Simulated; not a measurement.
# Zr2Sn2Ba3, PBE: a self-consistent calculation at fixed positions

Program: an electronic-structure code (development build), plane waves with its own PAW datasets. The cell is a known structure type with other elements put in, then strained and with its atoms displaced. It was generated, and needn't be a real material.

## Input

Lengths are in Å, energies in eV and positions fractional. Keys for the starting density, mixing and convergence are left out.

```yaml
crystal:
  lattice:
    - [-0.140783, 0.016037, 5.038534]
    - [4.736301, 0.035077, -0.123663]
    - [2.517316, 10.98806, -2.549463]
  atoms:
    - { symbol: Zr, position: [0.427818, 0.06383, 0.876776] }
    - { symbol: Zr, position: [0.565964, 0.942515, 0.121177] }
    - { symbol: Sn, position: [0.363298, 0.654519, 0.720711] }
    - { symbol: Sn, position: [0.633771, 0.37528, 0.272617] }
    - { symbol: Ba, position: [0.002529, 0.513401, 0.999316] }
    - { symbol: Ba, position: [0.192979, 0.826603, 0.36945] }
    - { symbol: Ba, position: [0.819727, 0.183683, 0.634255] }
kpoints:
  mp_grid: { grid: [4, 4, 2], shift: [0.0, 0.0, 0.5] }
magnetization:
  spin_polarized: false
scf:
  occupations: { method: fermi_dirac, width: 0.0452 }
  lower_state_search: "off"
hamiltonian:
  pseudopotentials: { kind: paw }
  xc: pbe
basis:
  ecutwfc: 420
```

## Result

- Free energy: -38265.3417 eV per cell, -5466.4774 eV per atom (its zero depends on the PAW datasets)
- Energy extrapolated to zero smearing: -38265.3207 eV per cell
- Valence electrons: 82
- k-points at the start of the run: 16
- Spin: not polarised

Electrons near each atom are the smooth valence density's integral over a sphere (radii in Å: Zr 1.40, Sn 1.40, Ba 1.40). The spheres may overlap, only waves up to 11 Å⁻¹ are summed, and the values aren't ionic charges.

| Atom | Electrons |
|---|---|
| Zr 1 | 10.09 |
| Zr 2 | 10.09 |
| Sn 3 | 12.36 |
| Sn 4 | 12.37 |
| Ba 5 | 7.39 |
| Ba 6 | 7.36 |
| Ba 7 | 7.37 |

Long-wave Fourier components of the smooth valence density, as its integral over the cell times exp(-iG·r), in electrons:

| h k l | d, Å | Re | Im |
|---|---|---|---|
| 0 0 1 | 10.977 | 8.85 | 0.20 |
| 0 0 2 | 5.489 | -16.0 | -0.84 |
| 1 0 0 | 4.913 | -19.8 | -0.75 |
| 1 0 -1 | 4.899 | -19.4 | -0.34 |
| 0 1 1 | 4.639 | 0.19 | 1.13 |
| 0 1 0 | 4.610 | 1.31 | 1.34 |
| 1 0 1 | 4.160 | 7.17 | 0.85 |
| 1 0 -2 | 4.134 | 5.95 | -0.59 |
| 0 1 2 | 4.000 | 8.74 | 0.00 |
| 0 1 -1 | 3.946 | 8.71 | -1.49 |
| 0 0 3 | 3.659 | 11.8 | 0.19 |
| 1 -1 -1 | 3.544 | 9.10 | 0.84 |
| 1 -1 -2 | 3.379 | -23.0 | -0.79 |
| 1 -1 0 | 3.366 | -21.6 | -0.88 |

This state isn't known to be the ground state.
